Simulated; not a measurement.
# Hg2In2Cl2O4, PBE: a self-consistent calculation at fixed positions

Program: an electronic-structure code (development build), plane waves with its own PAW datasets. The cell is a known structure type with other elements put in, at an estimated volume. It was generated, and needn't be a real material.

## Input

Lengths are in Å, energies in eV and positions fractional. Keys for the starting density, mixing and convergence are left out.

```yaml
crystal:
  lattice:
    - [-5.445158, 0.0, 0.0]
    - [0.0, -5.394839, 0.0]
    - [2.722579, 0.0, 6.011737]
  atoms:
    - { symbol: Hg, position: [0.385, 0.75, 0.77] }
    - { symbol: Hg, position: [0.615, 0.25, 0.23] }
    - { symbol: In, position: [0.09, 0.75, 0.18] }
    - { symbol: In, position: [0.91, 0.25, 0.82] }
    - { symbol: Cl, position: [0.75, 0.75, 0.5] }
    - { symbol: Cl, position: [0.25, 0.25, 0.5] }
    - { symbol: O, position: [0.75, 0.0, 0.0] }
    - { symbol: O, position: [0.25, 0.5, 0.0] }
    - { symbol: O, position: [0.25, 0.0, 0.0] }
    - { symbol: O, position: [0.75, 0.5, 0.0] }
kpoints:
  mp_grid: { grid: [4, 4, 3], shift: [0.5, 0.5, 0.0] }
magnetization:
  spin_polarized: false
scf:
  occupations: { method: fermi_dirac }
  lower_state_search: "off"
hamiltonian:
  pseudopotentials: { kind: paw }
  xc: pbe
basis:
  ecutwfc: 420
```

## Result

- Free energy: -43246.5794 eV per cell, -4324.6579 eV per atom (its zero depends on the PAW datasets)
- Energy extrapolated to zero smearing: -43246.5008 eV per cell
- Valence electrons: 104
- k-points at the start of the run: 12
- Spin: not polarised

Electrons near each atom are the smooth valence density's integral over a sphere (radii in Å: Hg 1.40, In 1.40, Cl 1.28, O 0.95). The spheres may overlap, only waves up to 11 Å⁻¹ are summed, and the values aren't ionic charges.

| Atom | Electrons |
|---|---|
| Hg 1 | 18.37 |
| Hg 2 | 18.37 |
| In 3 | 11.35 |
| In 4 | 11.35 |
| Cl 5 | 6.09 |
| Cl 6 | 6.09 |
| O 7 | 5.55 |
| O 8 | 5.55 |
| O 9 | 5.55 |
| O 10 | 5.55 |

Long-wave Fourier components of the smooth valence density, as its integral over the cell times exp(-iG·r), in electrons:

| h k l | d, Å | Re | Im |
|---|---|---|---|
| 0 0 1 | 6.012 | 24.6 | 0.00 |
| 1 0 0 | 4.960 | -7.57 | 0.00 |
| 1 0 -1 | 4.960 | -7.57 | 0.00 |
| 0 1 1 | 4.015 | -13.4 | 0.00 |
| 0 1 -1 | 4.015 | 13.4 | 0.00 |
| 1 1 0 | 3.651 | 19.3 | 0.00 |
| 1 1 -1 | 3.651 | -19.3 | 0.00 |
| 1 -1 0 | 3.651 | -19.3 | 0.00 |
| 1 -1 -1 | 3.651 | 19.3 | 0.00 |
| 1 0 1 | 3.228 | 13.0 | 0.00 |
| 1 0 -2 | 3.228 | 13.0 | 0.00 |
| 0 0 2 | 3.006 | -8.90 | 0.00 |
| 1 1 1 | 2.770 | 39.3 | 0.00 |
| 1 1 -2 | 2.770 | -39.3 | 0.00 |

This state isn't known to be the ground state.
